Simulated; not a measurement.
# Mg3Au3Lu3, PBE: a self-consistent calculation at fixed positions

Program: an electronic-structure code (development build), plane waves with its own PAW datasets. The cell is a known structure type with other elements put in, then strained and with its atoms displaced. It was generated, and needn't be a real material.

## Input

Lengths are in Å, energies in eV and positions fractional. Keys for the starting density, mixing and convergence are left out.

```yaml
crystal:
  lattice:
    - [3.658164, 6.253137, 0.000112]
    - [-3.637899, 6.241437, 0.004565]
    - [-0.00243, 0.001473, 3.967956]
  atoms:
    - { symbol: Mg, position: [0.767918, 0.220707, 0.558884] }
    - { symbol: Mg, position: [0.261339, 0.989871, 0.495646] }
    - { symbol: Mg, position: [0.010586, 0.705706, 0.469806] }
    - { symbol: Au, position: [0.049236, 0.989488, 0.995302] }
    - { symbol: Au, position: [0.301883, 0.300624, 0.519128] }
    - { symbol: Au, position: [0.678739, 0.692823, 0.518393] }
    - { symbol: Lu, position: [0.405742, 0.654805, 0.012105] }
    - { symbol: Lu, position: [0.534559, 0.052178, 0.957151] }
    - { symbol: Lu, position: [0.003238, 0.377283, 0.099053] }
kpoints:
  mp_grid: { grid: [3, 3, 5], shift: [0.5, 0.0, 0.0] }
magnetization:
  spin_polarized: false
scf:
  occupations: { method: methfessel_paxton, width: 0.1774 }
  lower_state_search: "off"
hamiltonian:
  pseudopotentials: { kind: paw }
  xc: pbe
basis:
  ecutwfc: 420
```

## Result

- Free energy: -89418.2875 eV per cell, -9935.3653 eV per atom (its zero depends on the PAW datasets)
- Energy extrapolated to zero smearing: -89418.2859 eV per cell
- Valence electrons: 162
- k-points at the start of the run: 23
- Spin: not polarised

Electrons near each atom are the smooth valence density's integral over a sphere (radii in Å: Mg 1.40, Au 1.40, Lu 1.40). The spheres may overlap, only waves up to 11 Å⁻¹ are summed, and the values aren't ionic charges.

| Atom | Electrons |
|---|---|
| Mg 1 | 9.10 |
| Mg 2 | 9.72 |
| Mg 3 | 9.23 |
| Au 4 | 18.22 |
| Au 5 | 18.25 |
| Au 6 | 18.05 |
| Lu 7 | 23.01 |
| Lu 8 | 23.08 |
| Lu 9 | 23.11 |

Long-wave Fourier components of the smooth valence density, as its integral over the cell times exp(-iG·r), in electrons:

| h k l | d, Å | Re | Im |
|---|---|---|---|
| 1 0 0 | 6.309 | -5.40 | -14.8 |
| 0 1 0 | 6.292 | 6.35 | -3.07 |
| 1 1 0 | 6.247 | -16.6 | -17.8 |
| 0 0 1 | 3.968 | 17.3 | -2.80 |
| 1 -1 0 | 3.648 | -3.47 | 13.8 |
| 2 1 0 | 3.622 | 8.04 | -17.4 |
| 1 2 0 | 3.612 | 17.0 | 33.1 |
| 1 0 -1 | 3.360 | 1.58 | 7.10 |
| 0 1 1 | 3.358 | 9.67 | 12.4 |
| 1 0 1 | 3.358 | -7.98 | -25.1 |
| 0 1 -1 | 3.354 | 10.9 | -13.7 |
| 1 1 1 | 3.351 | 8.04 | -5.98 |
| 1 1 -1 | 3.348 | 26.1 | -12.9 |
| 2 0 0 | 3.155 | 25.8 | 0.68 |

This state isn't known to be the ground state.
